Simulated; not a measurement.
# F16Li4Mn2TiZr, revPBE +U: a self-consistent calculation at fixed positions

Program: an electronic-structure code (development build), plane waves with its own PAW datasets. The cell is a stack of two films. It was generated, and needn't be a real material.

## Input

Lengths are in Å, energies in eV and positions fractional. Keys for the starting density, mixing and convergence are left out.

```yaml
crystal:
  lattice:
    - [5.863271, -0.005138, -0.138955]
    - [2.779824, 5.81874, -0.039457]
    - [-0.23767, 0.043116, 9.915646]
  atoms:
    - { symbol: F, position: [0.751211, 0.553788, 0.336336] }
    - { symbol: F, position: [0.955797, 0.040941, 0.150224] }
    - { symbol: F, position: [0.213226, 0.628937, 0.257718] }
    - { symbol: F, position: [0.638417, 0.411432, 0.089512] }
    - { symbol: F, position: [0.504968, 0.942368, 0.254764] }
    - { symbol: F, position: [0.1152, 0.183627, 0.411983] }
    - { symbol: Li, position: [0.309375, 0.465811, 0.084071] }
    - { symbol: Li, position: [0.445865, 0.570636, 0.42489] }
    - { symbol: Li, position: [0.441059, 0.060266, 0.421439] }
    - { symbol: Li, position: [0.31799, 0.99377, 0.066764] }
    - { symbol: Mn, position: [0.844467, 0.798174, 0.242627], spin: 4.5 }
    - { symbol: Mn, position: [0.868154, 0.298995, 0.261555], spin: 4.5 }
    - { symbol: F, position: [0.855194, 0.881747, 0.467289] }
    - { symbol: F, position: [0.62081, 0.224664, 0.370229] }
    - { symbol: F, position: [0.851518, 0.697724, 0.044332] }
    - { symbol: F, position: [0.175564, 0.307458, 0.139242] }
    - { symbol: Ti, position: [0.519474, 0.815443, 0.59284], spin: 1.0 }
    - { symbol: F, position: [0.346156, 0.720505, 0.728979] }
    - { symbol: F, position: [0.966466, 0.370359, 0.912878] }
    - { symbol: F, position: [0.967543, 0.892131, 0.944995] }
    - { symbol: F, position: [0.321146, 0.219476, 0.709186] }
    - { symbol: F, position: [0.482524, 0.375378, 0.913472] }
    - { symbol: F, position: [0.865689, 0.711147, 0.716771] }
    - { symbol: Zr, position: [0.133878, 0.566596, 0.833423] }
kpoints:
  mp_grid: { grid: [4, 3, 2], shift: [0.5, 0.5, 0.5] }
magnetization:
  spin_polarized: true
scf:
  occupations: { method: gaussian, width: 0.0112 }
hamiltonian:
  pseudopotentials: { kind: paw }
  xc: revpbe
  hubbard:
    projectors: all-electron-ortho-atomic
    sites:
      - { species: Mn, l: d, u_eff: 5.7 }
      - { species: Ti, l: d, u_eff: 6.74 }
basis:
  ecutwfc: 420
```

## Result

- Free energy: -28278.9452 eV per cell, -1178.2894 eV per atom (its zero depends on the PAW datasets)
- Energy extrapolated to zero smearing: -28278.9452 eV per cell
- Valence electrons: 178
- k-points at the start of the run: 12
- Spin: collinear
- Total spin moment of the cell: about 10.0 μB

Electrons near each atom are the smooth valence density's integral over a sphere (radii in Å: F 0.96, Li 1.40, Mn 1.40, Ti 1.40, Zr 1.40). The spheres may overlap, only waves up to 11 Å⁻¹ are summed, and the values aren't ionic charges. The spin moments are the program's own, from other spheres that don't overlap.

| Atom | Electrons | Spin moment, μB |
|---|---|---|
| F 1 | 6.89 | 0.03 |
| F 2 | 6.75 | -0.02 |
| F 3 | 6.73 | -0.03 |
| F 4 | 6.69 | -0.11 |
| F 5 | 6.80 | -0.02 |
| F 6 | 6.75 | 0.00 |
| Li 7 | 4.71 | 0.00 |
| Li 8 | 2.90 | 0.02 |
| Li 9 | 4.46 | 0.01 |
| Li 10 | 2.67 | 0.00 |
| Mn 11 | 14.55 | 3.63 |
| Mn 12 | 15.40 | 3.14 |
| F 13 | 6.66 | -0.03 |
| F 14 | 6.75 | 0.04 |
| F 15 | 6.64 | -0.23 |
| F 16 | 6.77 | 0.01 |
| Ti 17 | 10.53 | 1.32 |
| F 18 | 6.76 | 0.00 |
| F 19 | 6.66 | -0.01 |
| F 20 | 6.62 | -0.20 |
| F 21 | 6.65 | -0.01 |
| F 22 | 6.72 | -0.02 |
| F 23 | 6.85 | 0.00 |
| Zr 24 | 10.41 | 0.00 |

Long-wave Fourier components of the smooth valence density, as its integral over the cell times exp(-iG·r), in electrons:

| h k l | d, Å | Re | Im |
|---|---|---|---|
| 0 0 1 | 9.907 | 9.70 | -34.4 |
| 0 1 0 | 5.821 | -9.72 | 9.10 |
| 1 0 0 | 5.288 | 18.4 | 16.1 |
| 1 1 0 | 5.177 | -14.6 | 8.09 |
| 0 1 1 | 5.038 | -33.5 | -15.6 |
| 0 1 -1 | 5.000 | -3.74 | 0.93 |
| 0 0 2 | 4.954 | -29.7 | 7.58 |
| 1 0 -1 | 4.759 | -9.97 | 9.27 |
| 1 1 -1 | 4.661 | 15.0 | 19.3 |
| 1 0 1 | 4.577 | 47.9 | -18.0 |
| 1 1 1 | 4.518 | 0.32 | 7.35 |
| 0 1 2 | 3.789 | 20.1 | -17.9 |
| 0 1 -2 | 3.756 | -5.98 | 4.69 |
| 1 0 -2 | 3.703 | -1.81 | -7.67 |

This state isn't known to be the ground state.
